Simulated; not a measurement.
# IrO6Ba2Sr, PBE: a self-consistent calculation at fixed positions

Program: an electronic-structure code (development build), plane waves with its own PAW datasets. The cell is strained, with displaced atoms. It was generated, and needn't be a real material.

## Input

Lengths are in Å, energies in eV and positions fractional. Keys for the starting density, mixing and convergence are left out.

```yaml
crystal:
  lattice:
    - [5.981568, -0.000648, 3.9e-05]
    - [2.946716, 5.20444, 0.000349]
    - [2.947125, 1.718006, 4.913856]
  atoms:
    - { symbol: Ir, position: [0.53729, 0.504141, 0.494533] }
    - { symbol: O, position: [0.716984, 0.716626, 0.274335] }
    - { symbol: O, position: [0.276025, 0.692483, 0.72159] }
    - { symbol: O, position: [0.731056, 0.237345, 0.76414] }
    - { symbol: O, position: [0.253472, 0.29096, 0.718435] }
    - { symbol: O, position: [0.276546, 0.726481, 0.298827] }
    - { symbol: O, position: [0.718926, 0.273842, 0.289101] }
    - { symbol: Ba, position: [0.320433, 0.233274, 0.191034] }
    - { symbol: Ba, position: [0.733639, 0.728737, 0.768293] }
    - { symbol: Sr, position: [0.026291, 0.978128, 0.020627] }
kpoints:
  mp_grid: { grid: [4, 4, 4], shift: [0.5, 0.5, 0.5] }
magnetization:
  spin_polarized: false
scf:
  occupations: { method: fermi_dirac }
  lower_state_search: "off"
hamiltonian:
  pseudopotentials: { kind: paw }
  xc: pbe
basis:
  ecutwfc: 420
```

## Result

- Free energy: -30786.3601 eV per cell, -3078.6360 eV per atom (its zero depends on the PAW datasets)
- Energy extrapolated to zero smearing: -30786.2296 eV per cell
- Valence electrons: 83
- k-points at the start of the run: 32
- Spin: not polarised

Electrons near each atom are the smooth valence density's integral over a sphere (radii in Å: Ir 1.40, O 0.95, Ba 1.40, Sr 1.40). The spheres may overlap, only waves up to 11 Å⁻¹ are summed, and the values aren't ionic charges.

| Atom | Electrons |
|---|---|
| Ir 1 | 17.60 |
| O 2 | 5.92 |
| O 3 | 5.76 |
| O 4 | 5.67 |
| O 5 | 5.62 |
| O 6 | 5.70 |
| O 7 | 5.72 |
| Ba 8 | 7.40 |
| Ba 9 | 7.35 |
| Sr 10 | 8.35 |

Long-wave Fourier components of the smooth valence density, as its integral over the cell times exp(-iG·r), in electrons:

| h k l | d, Å | Re | Im |
|---|---|---|---|
| 1 0 0 | 4.914 | -14.0 | 2.21 |
| 0 0 1 | 4.914 | -8.59 | -0.60 |
| 0 1 0 | 4.913 | -12.1 | 0.83 |
| 1 1 1 | 4.866 | -12.7 | 1.54 |
| 1 0 1 | 4.245 | 18.2 | -0.57 |
| 0 1 1 | 4.245 | 20.2 | -4.10 |
| 1 1 0 | 4.244 | 19.0 | -1.28 |
| 1 0 -1 | 3.013 | 11.7 | -3.99 |
| 1 -1 0 | 3.013 | 12.3 | -2.33 |
| 0 1 -1 | 3.012 | 12.9 | -0.47 |
| 1 1 2 | 2.991 | 13.3 | 1.39 |
| 2 1 1 | 2.991 | 11.4 | -5.93 |
| 1 2 1 | 2.990 | 13.6 | -3.18 |
| 1 -1 -1 | 2.568 | 1.76 | 0.03 |

This state isn't known to be the ground state.
